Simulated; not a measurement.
# Au4B4Cl2, LDA: a self-consistent calculation at fixed positions

Program: an electronic-structure code (development build), plane waves with its own PAW datasets. The cell is a known structure type with other elements put in, at an estimated volume, with no exact symmetry. It was generated, and needn't be a real material.

## Input

Lengths are in Å, energies in eV and positions fractional. Keys for the starting density, mixing and convergence are left out.

```yaml
crystal:
  lattice:
    - [0.07273908, 5.02427475, 3.0883215]
    - [0.0048135, -5.01473786, 3.07298698]
    - [5.68815304, 0.035016, -3.00761832]
  atoms:
    - { symbol: Au, position: [0.734198, 0.491907, 0.976148] }
    - { symbol: Au, position: [0.994027, 0.775155, 0.531536] }
    - { symbol: Au, position: [0.266833, 0.513215, 0.013261] }
    - { symbol: Au, position: [0.000551, 0.316566, 0.526857] }
    - { symbol: B, position: [0.711602, 0.793777, 0.253043] }
    - { symbol: B, position: [0.065949, 0.505504, 0.265247] }
    - { symbol: B, position: [0.281412, 0.205305, 0.733566] }
    - { symbol: B, position: [0.922889, 0.544742, 0.771238] }
    - { symbol: Cl, position: [0.357682, 0.164894, 0.259959] }
    - { symbol: Cl, position: [0.631084, 0.851249, 0.727944] }
kpoints:
  mp_grid: { grid: [4, 4, 3], shift: [0.0, 0.0, 0.0] }
magnetization:
  spin_polarized: false
scf:
  occupations: { method: tetrahedron }
hamiltonian:
  pseudopotentials: { kind: paw }
  xc: lda
basis:
  ecutwfc: 420
```

## Result

- Free energy: -54138.1155 eV per cell, -5413.8115 eV per atom (its zero depends on the PAW datasets)
- Valence electrons: 102
- k-points at the start of the run: 26
- Spin: not polarised

Electrons near each atom are the smooth valence density's integral over a sphere (radii in Å: Au 1.40, B 1.15, Cl 1.28). The spheres may overlap, only waves up to 11 Å⁻¹ are summed, and the values aren't ionic charges.

| Atom | Electrons |
|---|---|
| Au 1 | 18.14 |
| Au 2 | 18.05 |
| Au 3 | 17.98 |
| Au 4 | 17.99 |
| B 5 | 2.43 |
| B 6 | 2.48 |
| B 7 | 2.58 |
| B 8 | 2.97 |
| Cl 9 | 6.05 |
| Cl 10 | 6.06 |

Long-wave Fourier components of the smooth valence density, as its integral over the cell times exp(-iG·r), in electrons:

| h k l | d, Å | Re | Im |
|---|---|---|---|
| 0 0 1 | 5.725 | -1.03 | 6.99 |
| 1 -1 0 | 5.019 | 0.97 | -1.36 |
| 1 0 0 | 4.830 | 23.5 | 0.34 |
| 0 1 0 | 4.794 | -31.5 | 1.96 |
| 0 1 -1 | 4.742 | -21.6 | 0.52 |
| 1 0 -1 | 4.726 | -22.9 | -5.81 |
| 1 -1 1 | 3.800 | 1.85 | -0.27 |
| 1 -1 -1 | 3.749 | 4.93 | 1.18 |
| 1 0 1 | 3.132 | -32.6 | 3.76 |
| 0 1 1 | 3.107 | -25.5 | -1.39 |
| 1 1 -1 | 3.080 | 4.02 | -0.38 |
| 0 1 -2 | 3.065 | -29.9 | 2.58 |
| 1 0 -2 | 3.047 | 27.2 | 7.82 |
| 2 -1 0 | 2.868 | 11.7 | -1.58 |

This state isn't known to be the ground state.
